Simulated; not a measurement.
# In4Nb10Sn2, r2SCAN: a self-consistent calculation at fixed positions

Program: an electronic-structure code (development build), plane waves with its own PAW datasets. The cell is a known structure type with other elements put in, at an estimated volume. It was generated, and needn't be a real material.

## Input

Lengths are in Å, energies in eV and positions fractional. Keys for the starting density, mixing and convergence are left out.

```yaml
crystal:
  lattice:
    - [0.0, 0.0, 5.192609]
    - [5.326517, -5.326517, 2.596305]
    - [5.326517, 5.326517, -2.596305]
  atoms:
    - { symbol: In, position: [0.6683, 0.5, 0.8366] }
    - { symbol: In, position: [0.1683, 0.1634, 0.5] }
    - { symbol: In, position: [0.3317, 0.5, 0.1634] }
    - { symbol: In, position: [0.8317, 0.8366, 0.5] }
    - { symbol: Nb, position: [0.21346, 0.85692, 0.28384] }
    - { symbol: Nb, position: [0.07038, 0.71616, 0.85692] }
    - { symbol: Nb, position: [0.78654, 0.14308, 0.71616] }
    - { symbol: Nb, position: [0.92962, 0.28384, 0.14308] }
    - { symbol: Nb, position: [0.28654, 0.28384, 0.85692] }
    - { symbol: Nb, position: [0.42962, 0.85692, 0.71616] }
    - { symbol: Nb, position: [0.71346, 0.71616, 0.14308] }
    - { symbol: Nb, position: [0.57038, 0.14308, 0.28384] }
    - { symbol: Nb, position: [0.75, 0.5, 0.5] }
    - { symbol: Nb, position: [0.25, 0.5, 0.5] }
    - { symbol: Sn, position: [0.25, 0.0, 0.0] }
    - { symbol: Sn, position: [0.75, 0.0, 0.0] }
kpoints:
  mp_grid: { grid: [4, 3, 3], shift: [0.0, 0.5, 0.5] }
magnetization:
  spin_polarized: false
scf:
  occupations: { method: fermi_dirac, width: 0.0976 }
  lower_state_search: "off"
hamiltonian:
  pseudopotentials: { kind: paw }
  xc: r2scan
basis:
  ecutwfc: 500
```

## Result

- Free energy: -80159.8985 eV per cell, -5009.9937 eV per atom (its zero depends on the PAW datasets)
- Energy extrapolated to zero smearing: -80159.7334 eV per cell
- Valence electrons: 210
- k-points at the start of the run: 14
- Spin: not polarised

Electrons near each atom are the smooth valence density's integral over a sphere (radii in Å: In 1.40, Nb 1.40, Sn 1.40). The spheres may overlap, only waves up to 11 Å⁻¹ are summed, and the values aren't ionic charges.

| Atom | Electrons |
|---|---|
| In 1 | 11.87 |
| In 2 | 11.87 |
| In 3 | 11.87 |
| In 4 | 11.87 |
| Nb 5 | 11.34 |
| Nb 6 | 11.34 |
| Nb 7 | 11.34 |
| Nb 8 | 11.34 |
| Nb 9 | 11.34 |
| Nb 10 | 11.34 |
| Nb 11 | 11.34 |
| Nb 12 | 11.34 |
| Nb 13 | 11.41 |
| Nb 14 | 11.41 |
| Sn 15 | 13.12 |
| Sn 16 | 13.12 |

Long-wave Fourier components of the smooth valence density, as its integral over the cell times exp(-iG·r), in electrons:

| h k l | d, Å | Re | Im |
|---|---|---|---|
| 0 0 1 | 7.533 | 9.81 | 0.00 |
| 0 1 0 | 7.533 | 9.81 | 0.00 |
| 0 1 1 | 5.327 | 10.7 | 0.00 |
| 0 1 -1 | 5.327 | 10.7 | 0.00 |
| 0 0 2 | 3.766 | 7.35 | 0.00 |
| 0 2 0 | 3.766 | 7.35 | 0.00 |
| 1 0 1 | 3.510 | -7.83 | 0.00 |
| 1 0 -2 | 3.510 | 7.83 | 0.00 |
| 1 1 1 | 3.510 | 7.84 | 0.00 |
| 1 1 -2 | 3.510 | -7.84 | 0.00 |
| 1 2 0 | 3.510 | -7.83 | 0.00 |
| 1 2 -1 | 3.510 | 7.84 | 0.00 |
| 1 -1 0 | 3.510 | 7.83 | 0.00 |
| 1 -1 -1 | 3.510 | -7.84 | 0.00 |

This state isn't known to be the ground state.
